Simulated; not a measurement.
# S2Ag2Fe2, PBE: a self-consistent calculation at fixed positions

Program: an electronic-structure code (development build), plane waves with its own PAW datasets. The cell is a known structure type with other elements put in, at an estimated volume. It was generated, and needn't be a real material.

## Input

Lengths are in Å, energies in eV and positions fractional. Keys for the starting density, mixing and convergence are left out.

```yaml
crystal:
  lattice:
    - [1.99613384, 3.27444653, 0.0]
    - [1.99613384, -3.27444653, 0.0]
    - [0.0, 0.0, -7.85670537]
  atoms:
    - { symbol: S, position: [0.8, 0.2, 0.75] }
    - { symbol: S, position: [0.2, 0.8, 0.25] }
    - { symbol: Ag, position: [0.0, 0.0, 0.0] }
    - { symbol: Ag, position: [0.0, 0.0, 0.5] }
    - { symbol: Fe, position: [0.46, 0.54, 0.75] }
    - { symbol: Fe, position: [0.54, 0.46, 0.25] }
kpoints:
  mp_grid: { grid: [5, 5, 3], shift: [0.0, 0.0, 0.5] }
magnetization:
  spin_polarized: true
  magnetic_field: 9.78
scf:
  occupations: { method: fermi_dirac }
hamiltonian:
  pseudopotentials: { kind: paw }
  xc: pbe
total_charge: 1
basis:
  ecutwfc: 420
```

## Result

- Free energy: -25957.7577 eV per cell, -4326.2929 eV per atom (its zero depends on the PAW datasets)
- Energy extrapolated to zero smearing: -25957.6760 eV per cell
- Valence electrons: 81
- k-points at the start of the run: 18
- Spin: collinear
- Total spin moment of the cell: about 6.4 μB

Electrons near each atom are the smooth valence density's integral over a sphere (radii in Å: S 1.32, Ag 1.40, Fe 1.40). The spheres may overlap, only waves up to 11 Å⁻¹ are summed, and the values aren't ionic charges. The spin moments are the program's own, from other spheres that don't overlap.

| Atom | Electrons | Spin moment, μB |
|---|---|---|
| S 1 | 5.64 | 0.07 |
| S 2 | 5.64 | 0.07 |
| Ag 3 | 18.10 | 0.08 |
| Ag 4 | 18.10 | 0.08 |
| Fe 5 | 15.58 | 2.78 |
| Fe 6 | 15.58 | 2.78 |

Long-wave Fourier components of the smooth valence density, as its integral over the cell times exp(-iG·r), in electrons:

| h k l | d, Å | Re | Im |
|---|---|---|---|
| 0 0 2 | 3.928 | -3.54 | 0.00 |
| 0 1 0 | 3.409 | 5.81 | 0.00 |
| 1 0 0 | 3.409 | 5.81 | 0.00 |
| 1 -1 0 | 3.274 | 42.8 | 0.00 |
| 0 1 1 | 3.127 | -0.48 | 0.00 |
| 0 1 -1 | 3.127 | 0.48 | 0.00 |
| 1 0 1 | 3.127 | 0.48 | 0.00 |
| 1 0 -1 | 3.127 | -0.48 | 0.00 |
| 1 -1 1 | 3.022 | -14.0 | 0.00 |
| 1 -1 -1 | 3.022 | 14.0 | 0.00 |
| 0 1 2 | 2.575 | 41.1 | 0.00 |
| 0 1 -2 | 2.575 | 41.1 | 0.00 |
| 1 0 2 | 2.575 | 41.1 | 0.00 |
| 1 0 -2 | 2.575 | 41.1 | 0.00 |

This state isn't known to be the ground state.
